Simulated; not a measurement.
# FSnCu2, PBE +U: a self-consistent calculation at fixed positions

Program: an electronic-structure code (development build), plane waves with its own PAW datasets. The cell is a known structure type with other elements put in, then strained and with its atoms displaced. It was generated, and needn't be a real material.

## Input

Lengths are in Å, energies in eV and positions fractional. Keys for the starting density, mixing and convergence are left out.

```yaml
crystal:
  lattice:
    - [0.00238, 3.0668, 3.114151]
    - [3.105552, -0.006156, 3.122687]
    - [3.103024, 3.072808, -0.003627]
  atoms:
    - { symbol: F, position: [0.491644, 0.485938, 0.519016] }
    - { symbol: Sn, position: [0.995084, 0.017214, 0.001019] }
    - { symbol: Cu, position: [0.288609, 0.23314, 0.254837] }
    - { symbol: Cu, position: [0.763056, 0.729825, 0.744354] }
kpoints:
  mp_grid: { grid: [5, 5, 5], shift: [0.0, 0.0, 0.0] }
magnetization:
  spin_polarized: false
scf:
  occupations: { method: fermi_dirac }
hamiltonian:
  pseudopotentials: { kind: paw }
  xc: pbe
  hubbard: { projectors: atomic, sites: [{ species: Cu, l: d, u_eff: 4.63 }] }
basis:
  ecutwfc: 420
```

## Result

- Free energy: -20080.1707 eV per cell, -5020.0427 eV per atom (its zero depends on the PAW datasets)
- Energy extrapolated to zero smearing: -20080.1406 eV per cell
- Valence electrons: 59
- k-points at the start of the run: 63
- Spin: not polarised

Electrons near each atom are the smooth valence density's integral over a sphere (radii in Å: F 0.96, Sn 1.40, Cu 1.40). The spheres may overlap, only waves up to 11 Å⁻¹ are summed, and the values aren't ionic charges.

| Atom | Electrons |
|---|---|
| F 1 | 6.60 |
| Sn 2 | 12.24 |
| Cu 3 | 18.43 |
| Cu 4 | 18.43 |

Eigenvalues of the Hubbard occupation matrices (for one spin):

- Cu 3 3d: 0.99 0.99 0.99 0.99 0.99
- Cu 4 3d: 0.99 0.99 0.99 0.99 0.99

Long-wave Fourier components of the smooth valence density, as its integral over the cell times exp(-iG·r), in electrons:

| h k l | d, Å | Re | Im |
|---|---|---|---|
| 0 1 0 | 3.584 | 2.99 | -1.56 |
| 0 0 1 | 3.581 | 2.35 | 0.64 |
| 1 1 1 | 3.575 | 7.17 | -1.06 |
| 1 0 0 | 3.571 | 0.85 | 0.40 |
| 1 1 0 | 3.120 | -15.6 | 1.48 |
| 0 1 1 | 3.103 | -15.5 | -4.65 |
| 1 0 1 | 3.073 | -15.0 | 4.50 |
| 1 2 1 | 2.202 | 34.4 | 1.14 |
| 1 0 -1 | 2.199 | 34.3 | -3.05 |
| 0 1 -1 | 2.194 | 34.4 | 3.09 |
| 2 1 1 | 2.185 | 33.6 | -4.86 |
| 1 -1 0 | 2.183 | 33.5 | -6.05 |
| 1 1 2 | 2.183 | 34.2 | -1.94 |
| 1 2 0 | 1.881 | 3.29 | -1.55 |

This state isn't known to be the ground state.
